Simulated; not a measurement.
# Cd2Ba3Te, r2SCANh: a self-consistent calculation at fixed positions

Program: an electronic-structure code (development build), plane waves with its own PAW datasets. The cell is a crystal's, with a point defect. It was generated, and needn't be a real material.

## Input

Lengths are in Å, energies in eV and positions fractional. Keys for the starting density, mixing and convergence are left out.

```yaml
crystal:
  lattice:
    - [-2.124021, 2.33932, 7.816266]
    - [4.286418, 0.002637, 0.010045]
    - [0.005274, 8.806294, 0.156338]
  atoms:
    - { symbol: Cd, position: [0.015648, 0.983943, 0.005177] }
    - { symbol: Cd, position: [0.99075, 0.025838, 0.493436] }
    - { symbol: Ba, position: [0.751075, 0.359773, 0.30353] }
    - { symbol: Te, position: [0.743226, 0.408584, 0.81009] }
    - { symbol: Ba, position: [0.251173, 0.617312, 0.199509] }
    - { symbol: Ba, position: [0.275986, 0.592516, 0.649966] }
kpoints:
  mp_grid: { grid: [2, 3, 1], shift: [0, 0, 0] }
magnetization:
  spin_polarized: false
scf:
  occupations: { method: fermi_dirac, width: 0.031 }
hamiltonian:
  pseudopotentials: { kind: paw }
  xc: r2scanh
basis:
  ecutwfc: 500
```

## Result

The hybrid ran on the mesh above. Its free energy and density were then corrected to a 3×4×2 mesh, by adding the change that an r2SCAN run showed between the two meshes.

- Free energy: -41425.8257 eV per cell, -6904.3043 eV per atom (its zero depends on the PAW datasets)
- Valence electrons: 86
- k-points at the start of the run: 4
- Spin: not polarised

Electrons near each atom are the smooth valence density's integral over a sphere (radii in Å: Cd 1.40, Ba 1.40, Te 1.40). The spheres may overlap, only waves up to 11 Å⁻¹ are summed, and the values aren't ionic charges.

| Atom | Electrons |
|---|---|
| Cd 1 | 18.65 |
| Cd 2 | 18.67 |
| Ba 3 | 7.32 |
| Te 4 | 13.95 |
| Ba 5 | 7.33 |
| Ba 6 | 7.30 |

Long-wave Fourier components of the smooth valence density, as its integral over the cell times exp(-iG·r), in electrons:

| h k l | d, Å | Re | Im |
|---|---|---|---|
| 0 0 1 | 8.392 | 0.41 | 3.38 |
| 1 0 0 | 7.778 | 35.4 | 5.98 |
| 1 0 1 | 6.832 | -6.89 | -0.94 |
| 1 0 -1 | 4.998 | 7.59 | 4.54 |
| 1 0 2 | 4.275 | 12.6 | -7.16 |
| 0 0 2 | 4.196 | 13.1 | 3.93 |
| 0 1 0 | 4.137 | 10.2 | -5.14 |
| 1 -1 0 | 4.128 | 15.6 | -4.52 |
| 2 0 1 | 4.026 | -1.65 | -12.8 |
| 2 0 0 | 3.889 | 4.79 | -0.67 |
| 0 1 1 | 3.835 | 1.93 | -4.46 |
| 1 -1 1 | 3.828 | 5.38 | -12.0 |
| 0 1 -1 | 3.598 | -4.28 | 9.29 |
| 1 -1 -1 | 3.591 | -6.65 | -8.44 |

This state isn't known to be the ground state.
